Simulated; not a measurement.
# NaDySe2, PBE with spin-orbit coupling: a self-consistent calculation at fixed positions

Program: an electronic-structure code (development build), plane waves with its own PAW datasets. The cell is a known structure type with other elements put in, at an estimated volume. It was generated, and needn't be a real material.

## Input

Lengths are in Å, energies in eV and positions fractional. Keys for the starting density, mixing and convergence are left out.

```yaml
crystal:
  lattice:
    - [2.083303, 3.60838519, 0.0]
    - [-2.083303, 3.60838519, 0.0]
    - [0.0, -2.40558641, 7.11141422]
  atoms:
    - { symbol: Na, position: [0.0, 0.0, 0.0] }
    - { symbol: Dy, position: [0.5, 0.5, 0.5], spin: 5, spin_axis: [0.5, 0.86603, 0.0] }
    - { symbol: Se, position: [0.24238, 0.24238, 0.72714] }
    - { symbol: Se, position: [0.75762, 0.75762, 0.27286] }
kpoints:
  mp_grid: { grid: [5, 5, 3], shift: [0.0, 0.0, 0.0] }
magnetization:
  noncollinear: true
  spin_orbit: true
scf:
  occupations: { method: gaussian, width: 0.1702 }
hamiltonian:
  pseudopotentials: { kind: paw_fr }
  xc: pbe
basis:
  ecutwfc: 420
```

## Result

- Free energy: -23048.9398 eV per cell, -5762.2350 eV per atom (its zero depends on the PAW datasets)
- Energy extrapolated to zero smearing: -23048.9018 eV per cell
- Valence electrons: 61
- k-points at the start of the run: 38
- Spin: spinor wavefunctions
- Total spin moment of the cell: about (4.8, 0.7, -0.1) μB

Electrons near each atom are the smooth valence density's integral over a sphere (radii in Å: Na 1.40, Dy 1.40, Se 1.40). The spheres may overlap, only waves up to 11 Å⁻¹ are summed, and the values aren't ionic charges. The spin moments are the program's own, under a smooth weight round each atom that overlaps its neighbours', so an atom can show some of a neighbour's spin and they needn't add up to the total.

| Atom | Electrons | Spin moment (x, y, z), μB |
|---|---|---|
| Na 1 | 8.24 | 0.00, 0.00, 0.00 |
| Dy 2 | 17.69 | 4.48, 0.60, -0.04 |
| Se 3 | 15.07 | 0.04, 0.01, 0.00 |
| Se 4 | 15.07 | 0.04, 0.01, 0.00 |

Long-wave Fourier components of the smooth valence density, as its integral over the cell times exp(-iG·r), in electrons:

| h k l | d, Å | Re | Im |
|---|---|---|---|
| 0 0 1 | 7.111 | -13.9 | 0.00 |
| 0 1 0 | 3.558 | -5.70 | 0.00 |
| 1 0 0 | 3.558 | -5.70 | 0.00 |
| 1 1 -1 | 3.558 | -5.70 | 0.00 |
| 0 0 2 | 3.556 | -2.17 | 0.00 |
| 0 1 -1 | 3.418 | -2.98 | 0.00 |
| 1 0 -1 | 3.418 | -2.98 | 0.00 |
| 1 1 0 | 3.418 | -2.98 | 0.00 |
| 0 1 1 | 2.989 | 40.5 | 0.00 |
| 1 0 1 | 2.989 | 40.5 | 0.00 |
| 1 1 -2 | 2.989 | 40.5 | 0.00 |
| 1 1 1 | 2.755 | -0.45 | 0.00 |
| 0 1 -2 | 2.755 | -0.45 | 0.00 |
| 1 0 -2 | 2.755 | -0.45 | 0.00 |

This state isn't known to be the ground state. An open f shell has many self-consistent states, and a run often ends in a higher one.
